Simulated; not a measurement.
# Cd4Rb4H2, PBEsol: a self-consistent calculation at fixed positions

Program: an electronic-structure code (development build), plane waves with its own PAW datasets. The cell is a known structure type with other elements put in, then strained and with its atoms displaced. It was generated, and needn't be a real material.

## Input

Lengths are in Å, energies in eV and positions fractional. Keys for the starting density, mixing and convergence are left out.

```yaml
crystal:
  lattice:
    - [0.171215, 0.004215, 6.4613]
    - [7.275705, -0.08549, 0.193626]
    - [3.473348, 6.508398, -3.129439]
  atoms:
    - { symbol: Cd, position: [0.870327, 0.294409, 0.790494] }
    - { symbol: Cd, position: [0.104364, 0.716267, 0.202817] }
    - { symbol: Cd, position: [0.60368, 0.095705, 0.197011] }
    - { symbol: Cd, position: [0.411072, 0.908906, 0.797935] }
    - { symbol: Rb, position: [0.138509, 0.171825, 0.313939] }
    - { symbol: Rb, position: [0.846486, 0.817631, 0.700902] }
    - { symbol: Rb, position: [0.354729, 0.511176, 0.708444] }
    - { symbol: Rb, position: [0.654786, 0.48081, 0.318149] }
    - { symbol: H, position: [0.253424, 0.000486, 0.008853] }
    - { symbol: H, position: [0.754443, 0.026933, 0.977092] }
kpoints:
  mp_grid: { grid: [3, 3, 3], shift: [0.0, 0.5, 0.0] }
magnetization:
  spin_polarized: false
scf:
  occupations: { method: fermi_dirac, width: 0.0298 }
  lower_state_search: "off"
hamiltonian:
  pseudopotentials: { kind: paw }
  xc: pbesol
basis:
  ecutwfc: 420
```

## Result

- Free energy: -45632.6528 eV per cell, -4563.2653 eV per atom (its zero depends on the PAW datasets)
- Energy extrapolated to zero smearing: -45632.6444 eV per cell
- Valence electrons: 118
- k-points at the start of the run: 14
- Spin: not polarised

Electrons near each atom are the smooth valence density's integral over a sphere (radii in Å: Cd 1.40, Rb 1.40, H 0.66). The spheres may overlap, only waves up to 11 Å⁻¹ are summed, and the values aren't ionic charges.

| Atom | Electrons |
|---|---|
| Cd 1 | 18.71 |
| Cd 2 | 18.67 |
| Cd 3 | 18.70 |
| Cd 4 | 18.70 |
| Rb 5 | 7.48 |
| Rb 6 | 7.48 |
| Rb 7 | 7.49 |
| Rb 8 | 7.49 |
| H 9 | 0.52 |
| H 10 | 0.54 |

Long-wave Fourier components of the smooth valence density, as its integral over the cell times exp(-iG·r), in electrons:

| h k l | d, Å | Re | Im |
|---|---|---|---|
| 0 0 1 | 6.552 | 13.1 | 1.13 |
| 0 1 0 | 6.420 | 15.2 | -0.46 |
| 0 1 1 | 6.292 | 12.8 | -0.51 |
| 1 0 0 | 5.795 | -2.64 | 4.09 |
| 1 0 -1 | 5.785 | 1.57 | 3.76 |
| 1 1 0 | 4.958 | 6.41 | 0.96 |
| 1 -1 -1 | 4.703 | 0.81 | 1.30 |
| 1 1 -1 | 3.982 | -37.7 | 3.60 |
| 1 1 1 | 3.926 | 37.0 | 1.57 |
| 1 -1 0 | 3.852 | -40.8 | -2.10 |
| 1 -1 -2 | 3.790 | 39.0 | -1.23 |
| 0 1 -1 | 3.784 | 6.79 | 1.81 |
| 0 1 2 | 3.705 | 4.05 | -1.68 |
| 0 2 1 | 3.633 | -49.3 | 1.02 |

This state isn't known to be the ground state.
